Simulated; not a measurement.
# N2Ti2I2, a composed functional: a self-consistent calculation at fixed positions

Program: an electronic-structure code (development build), plane waves with its own PAW datasets. The cell is strained, with displaced atoms. It was generated, and needn't be a real material.

## Input

Lengths are in Å, energies in eV and positions fractional. Keys for the starting density, mixing and convergence are left out.

```yaml
crystal:
  lattice:
    - [3.881869, -0.022592, -0.019647]
    - [-0.02015, 3.646396, -0.006716]
    - [-0.044643, -0.017109, 9.207395]
  atoms:
    - { symbol: "N", position: [0.004231, 0.001377, 0.970879] }
    - { symbol: "N", position: [0.50893, 0.467265, 0.036342] }
    - { symbol: Ti, position: [0.983521, 0.478524, 0.080315], spin: 1.0 }
    - { symbol: Ti, position: [0.501654, 0.001809, 0.917333], spin: 1.0 }
    - { symbol: I, position: [0.98664, 0.001111, 0.314294] }
    - { symbol: I, position: [0.521121, 0.5025, 0.675849] }
kpoints:
  mp_grid: { grid: [3, 3, 1], shift: [0, 0, 0] }
magnetization:
  spin_polarized: true
scf:
  occupations: { method: cold, width: 0.1737 }
hamiltonian:
  pseudopotentials: { kind: paw }
  xc:
    exchange: hjs_pbesol
    correlation: pbesol
    exx: { coeff: 0.156, omega: 0.299 }
basis:
  ecutwfc: 420
```

## Result

The hybrid ran on the mesh above. Its free energy and density were then corrected to a 5×5×2 mesh, by adding the change that a PBEsol run showed between the two meshes.

- Free energy: -20619.8976 eV per cell, -3436.6496 eV per atom (its zero depends on the PAW datasets)
- Valence electrons: 68
- k-points at the start of the run: 5
- Spin: collinear, with every site's spin moment under 0.01 μB

Electrons near each atom are the smooth valence density's integral over a sphere (radii in Å: N 1.02, Ti 1.40, I 1.40). The spheres may overlap, only waves up to 11 Å⁻¹ are summed, and the values aren't ionic charges.

| Atom | Electrons |
|---|---|
| N 1 | 4.96 |
| N 2 | 4.97 |
| Ti 3 | 11.44 |
| Ti 4 | 11.25 |
| I 5 | 15.12 |
| I 6 | 15.10 |

Long-wave Fourier components of the smooth valence density, as its integral over the cell times exp(-iG·r), in electrons:

| h k l | d, Å | Re | Im |
|---|---|---|---|
| 0 0 1 | 9.207 | 15.5 | -0.50 |
| 0 0 2 | 4.604 | 0.30 | -1.30 |
| 1 0 0 | 3.881 | 0.05 | 3.74 |
| 0 1 0 | 3.646 | 0.15 | -1.97 |
| 1 0 -1 | 3.590 | 0.73 | 27.0 |
| 1 0 1 | 3.564 | 0.65 | -27.1 |
| 0 1 -1 | 3.394 | 1.60 | 9.28 |
| 0 1 1 | 3.386 | -0.14 | -13.0 |
| 0 0 3 | 3.069 | 26.1 | 1.45 |
| 1 0 -2 | 2.982 | -1.82 | -6.61 |
| 1 0 2 | 2.953 | 0.46 | 4.86 |
| 0 1 -2 | 2.864 | -0.02 | -30.4 |
| 0 1 2 | 2.853 | -1.71 | 27.8 |
| 1 -1 0 | 2.673 | 11.2 | -0.92 |

This state isn't known to be the ground state.
